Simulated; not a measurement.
# Ag4In4O4, a composed functional: a self-consistent calculation at fixed positions

Program: an electronic-structure code (development build), plane waves with its own PAW datasets. The cell is a known structure type with other elements put in, then strained and with its atoms displaced. It was generated, and needn't be a real material.

## Input

Lengths are in Å, energies in eV and positions fractional. Keys for the starting density, mixing and convergence are left out.

```yaml
crystal:
  lattice:
    - [-0.077033, 0.072133, 5.52512]
    - [4.407657, -4.44389, 2.639836]
    - [4.517259, 4.47646, -2.766591]
  atoms:
    - { symbol: Ag, position: [0.134995, 0.99427, 0.294073] }
    - { symbol: Ag, position: [0.120271, 0.715337, 0.993365] }
    - { symbol: Ag, position: [0.875658, 0.971992, 0.730171] }
    - { symbol: Ag, position: [0.845053, 0.29206, 0.001661] }
    - { symbol: In, position: [0.483833, 0.68934, 0.654819] }
    - { symbol: In, position: [0.215705, 0.289342, 0.687012] }
    - { symbol: In, position: [0.502416, 0.307906, 0.304893] }
    - { symbol: In, position: [0.807875, 0.706965, 0.299922] }
    - { symbol: O, position: [0.013328, 0.277261, 0.292035] }
    - { symbol: O, position: [0.277571, 0.706756, 0.276583] }
    - { symbol: O, position: [0.001479, 0.691636, 0.718982] }
    - { symbol: O, position: [0.67788, 0.292818, 0.696041] }
kpoints:
  mp_grid: { grid: [4, 3, 3], shift: [0.5, 0.0, 0.5] }
magnetization:
  spin_polarized: false
scf:
  occupations: { method: cold, width: 0.1224 }
  lower_state_search: "off"
hamiltonian:
  pseudopotentials: { kind: paw }
  xc: { exchange: r2scan, correlation: pbesol }
basis:
  ecutwfc: 500
```

## Result

- Free energy: -55200.0819 eV per cell, -4600.0068 eV per atom (its zero depends on the PAW datasets)
- Energy extrapolated to zero smearing: -55200.0819 eV per cell
- Valence electrons: 152
- k-points at the start of the run: 18
- Spin: not polarised

Electrons near each atom are the smooth valence density's integral over a sphere (radii in Å: Ag 1.40, In 1.40, O 0.95). The spheres may overlap, only waves up to 11 Å⁻¹ are summed, and the values aren't ionic charges.

| Atom | Electrons |
|---|---|
| Ag 1 | 19.11 |
| Ag 2 | 19.34 |
| Ag 3 | 18.89 |
| Ag 4 | 18.68 |
| In 5 | 11.31 |
| In 6 | 11.27 |
| In 7 | 11.28 |
| In 8 | 11.27 |
| O 9 | 5.89 |
| O 10 | 5.93 |
| O 11 | 5.98 |
| O 12 | 5.72 |

Long-wave Fourier components of the smooth valence density, as its integral over the cell times exp(-iG·r), in electrons:

| h k l | d, Å | Re | Im |
|---|---|---|---|
| 0 0 1 | 6.358 | 4.29 | -0.63 |
| 0 1 0 | 6.308 | 6.02 | 3.31 |
| 1 0 0 | 4.762 | 35.3 | -0.74 |
| 1 0 -1 | 4.756 | 34.9 | 4.88 |
| 1 1 -1 | 4.651 | 33.5 | 5.93 |
| 1 1 0 | 4.637 | 34.0 | 5.99 |
| 0 1 -1 | 4.495 | -5.96 | -0.17 |
| 0 1 1 | 4.461 | -8.75 | -0.58 |
| 1 -1 0 | 3.297 | 4.66 | -7.70 |
| 1 -1 -1 | 3.289 | -7.14 | -4.41 |
| 1 0 1 | 3.271 | 5.97 | 4.11 |
| 1 0 -2 | 3.265 | -1.89 | -4.94 |
| 1 1 -2 | 3.237 | 3.98 | -7.58 |
| 1 1 1 | 3.223 | -3.43 | 2.48 |

This state isn't known to be the ground state.
